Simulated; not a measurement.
# Re3ErB, r2SCAN: a self-consistent calculation at fixed positions

Program: an electronic-structure code (development build), plane waves with its own PAW datasets. The cell is a known structure type with other elements put in, at an estimated volume. It was generated, and needn't be a real material.

## Input

Lengths are in Å, energies in eV and positions fractional. Keys for the starting density, mixing and convergence are left out.

```yaml
crystal:
  lattice:
    - [4.084551, 0.0, 0.0]
    - [0.0, 4.084551, 0.0]
    - [0.0, 0.0, 4.084551]
  atoms:
    - { symbol: Re, position: [0.0, 0.5, 0.5] }
    - { symbol: Re, position: [0.5, 0.0, 0.5] }
    - { symbol: Re, position: [0.5, 0.5, 0.0] }
    - { symbol: Er, position: [0.0, 0.0, 0.0] }
    - { symbol: B, position: [0.5, 0.5, 0.5] }
kpoints:
  mp_grid: { grid: [5, 5, 5], shift: [0.5, 0.5, 0.5] }
magnetization:
  spin_polarized: false
scf:
  occupations: { method: fermi_dirac, width: 0.0281 }
  lower_state_search: standard
hamiltonian:
  pseudopotentials: { kind: paw }
  xc: r2scan
basis:
  ecutwfc: 500
```

## Result

- Free energy: -44893.9901 eV per cell, -8978.7980 eV per atom (its zero depends on the PAW datasets)
- Energy extrapolated to zero smearing: -44893.9745 eV per cell
- Valence electrons: 70
- k-points at the start of the run: 63 (the crystal's symmetry wasn't imposed)
- Spin: not polarised

Electrons near each atom are the smooth valence density's integral over a sphere (radii in Å: Re 1.40, Er 1.40, B 1.15). The spheres may overlap, only waves up to 11 Å⁻¹ are summed, and the values aren't ionic charges.

| Atom | Electrons |
|---|---|
| Re 1 | 14.09 |
| Re 2 | 14.09 |
| Re 3 | 14.09 |
| Er 4 | 20.49 |
| B 5 | 4.24 |

Long-wave Fourier components of the smooth valence density, as its integral over the cell times exp(-iG·r), in electrons:

| h k l | d, Å | Re | Im |
|---|---|---|---|
| 0 0 1 | 4.085 | 4.51 | 0.00 |
| 0 1 0 | 4.085 | 4.51 | 0.00 |
| 1 0 0 | 4.085 | 4.51 | 0.00 |
| 0 1 1 | 2.888 | 7.63 | 0.00 |
| 0 1 -1 | 2.888 | 7.63 | 0.00 |
| 1 0 1 | 2.888 | 7.63 | 0.00 |
| 1 0 -1 | 2.888 | 7.63 | 0.00 |
| 1 1 0 | 2.888 | 7.63 | 0.00 |
| 1 -1 0 | 2.888 | 7.63 | 0.00 |
| 1 1 1 | 2.358 | 29.1 | 0.00 |
| 1 1 -1 | 2.358 | 29.1 | 0.00 |
| 1 -1 1 | 2.358 | 29.1 | 0.00 |
| 1 -1 -1 | 2.358 | 29.1 | 0.00 |
| 0 0 2 | 2.042 | 25.1 | 0.00 |

This state isn't known to be the ground state.
